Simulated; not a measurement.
# YGe2Pt2, PBE: a self-consistent calculation at fixed positions

Program: an electronic-structure code (development build), plane waves with its own PAW datasets. The cell is a known structure type with other elements put in, at an estimated volume. It was generated, and needn't be a real material.

## Input

Lengths are in Å, energies in eV and positions fractional. Keys for the starting density, mixing and convergence are left out.

```yaml
crystal:
  lattice:
    - [0.0, 4.214528, 0.0]
    - [4.214528, 0.0, 0.0]
    - [2.107264, 2.107264, -5.242224]
  atoms:
    - { symbol: "Y", position: [0.0, 0.0, 0.0] }
    - { symbol: Ge, position: [0.378, 0.378, 0.244] }
    - { symbol: Ge, position: [0.622, 0.622, 0.756] }
    - { symbol: Pt, position: [0.75, 0.25, 0.5] }
    - { symbol: Pt, position: [0.25, 0.75, 0.5] }
kpoints:
  mp_grid: { grid: [5, 5, 4], shift: [0.0, 0.0, 0.5] }
magnetization:
  spin_polarized: false
scf:
  occupations: { method: cold, width: 0.0192 }
  lower_state_search: "off"
hamiltonian:
  pseudopotentials: { kind: paw }
  xc: pbe
basis:
  ecutwfc: 420
```

## Result

- Free energy: -37488.5278 eV per cell, -7497.7056 eV per atom (its zero depends on the PAW datasets)
- Energy extrapolated to zero smearing: -37488.5278 eV per cell
- Valence electrons: 75
- k-points at the start of the run: 30
- Spin: not polarised

Electrons near each atom are the smooth valence density's integral over a sphere (radii in Å: Y 1.40, Ge 1.40, Pt 1.40). The spheres may overlap, only waves up to 11 Å⁻¹ are summed, and the values aren't ionic charges.

| Atom | Electrons |
|---|---|
| Y 1 | 8.77 |
| Ge 2 | 13.34 |
| Ge 3 | 13.34 |
| Pt 4 | 17.22 |
| Pt 5 | 17.22 |

Long-wave Fourier components of the smooth valence density, as the integral over the cell of the density times exp(-iG·r), in electrons:

| h k l | d, Å | Re | Im |
|---|---|---|---|
| 0 0 1 | 5.242 | -21.1 | 0.00 |
| 0 1 0 | 3.910 | -9.11 | 0.00 |
| 0 1 1 | 3.910 | -9.11 | 0.00 |
| 1 0 0 | 3.910 | -9.11 | 0.00 |
| 1 0 1 | 3.910 | -9.11 | 0.00 |
| 1 1 1 | 2.980 | 2.72 | 0.00 |
| 1 -1 0 | 2.980 | 2.71 | 0.00 |
| 0 1 2 | 2.690 | 16.6 | 0.00 |
| 0 1 -1 | 2.690 | 16.5 | 0.00 |
| 1 0 2 | 2.690 | 16.6 | 0.00 |
| 1 0 -1 | 2.690 | 16.5 | 0.00 |
| 0 0 2 | 2.621 | 5.42 | 0.00 |
| 1 1 0 | 2.591 | 23.6 | 0.00 |
| 1 1 2 | 2.591 | 23.6 | 0.00 |

This state isn't known to be the ground state.
